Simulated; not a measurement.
# CsF6Nb, r2SCAN: a self-consistent calculation at fixed positions

Program: an electronic-structure code (development build), plane waves with its own PAW datasets. The cell is strained, with displaced atoms. It was generated, and needn't be a real material.

## Input

Lengths are in Å, energies in eV and positions fractional. Keys for the starting density, mixing and convergence are left out.

```yaml
crystal:
  lattice:
    - [3.942825, 2.246961, 2.695653]
    - [-3.998448, 2.307836, 2.725253]
    - [0.024908, -4.582375, 2.73347]
  atoms:
    - { symbol: Cs, position: [0.000784, 0.015533, 0.003473] }
    - { symbol: F, position: [0.22569, 0.586008, 0.303724] }
    - { symbol: F, position: [0.305869, 0.200367, 0.588241] }
    - { symbol: F, position: [0.577546, 0.292936, 0.216885] }
    - { symbol: F, position: [0.815358, 0.428004, 0.702824] }
    - { symbol: F, position: [0.708899, 0.782766, 0.430609] }
    - { symbol: F, position: [0.407735, 0.693396, 0.780968] }
    - { symbol: Nb, position: [0.502425, 0.482678, 0.492253] }
kpoints:
  mp_grid: { grid: [4, 4, 4], shift: [0.5, 0.5, 0.5] }
magnetization:
  spin_polarized: false
scf:
  occupations: { method: fermi_dirac }
  lower_state_search: "off"
hamiltonian:
  pseudopotentials: { kind: paw }
  xc: r2scan
basis:
  ecutwfc: 500
```

## Result

- Free energy: -15117.8074 eV per cell, -1889.7259 eV per atom (its zero depends on the PAW datasets)
- Energy extrapolated to zero smearing: -15117.8074 eV per cell
- Valence electrons: 64
- k-points at the start of the run: 32
- Spin: not polarised

Electrons near each atom are the smooth valence density's integral over a sphere (radii in Å: Cs 1.40, F 0.96, Nb 1.40). The spheres may overlap, only waves up to 11 Å⁻¹ are summed, and the values aren't ionic charges.

| Atom | Electrons |
|---|---|
| Cs 1 | 6.68 |
| F 2 | 6.77 |
| F 3 | 6.77 |
| F 4 | 6.82 |
| F 5 | 6.74 |
| F 6 | 6.76 |
| F 7 | 6.75 |
| Nb 8 | 12.48 |

Long-wave Fourier components of the smooth valence density, as the integral over the cell of the density times exp(-iG·r), in electrons:

| h k l | d, Å | Re | Im |
|---|---|---|---|
| 0 1 0 | 5.284 | -15.9 | -1.04 |
| 0 0 1 | 5.267 | -16.7 | 0.28 |
| 1 0 0 | 5.209 | -15.2 | -0.68 |
| 0 1 -1 | 3.989 | 13.0 | -0.32 |
| 1 -1 0 | 3.970 | 11.8 | -0.84 |
| 1 0 -1 | 3.937 | 12.3 | -1.89 |
| 0 1 1 | 3.516 | 11.0 | -0.50 |
| 1 0 1 | 3.508 | 12.0 | 1.17 |
| 1 1 0 | 3.494 | 10.8 | 0.52 |
| 1 -1 1 | 3.181 | -10.2 | 0.41 |
| 1 -1 -1 | 3.160 | -9.57 | 2.39 |
| 1 1 -1 | 3.154 | -10.1 | 1.29 |
| 1 1 1 | 2.718 | 22.5 | -2.52 |
| 0 2 0 | 2.642 | -3.79 | -1.33 |

This state isn't known to be the ground state.
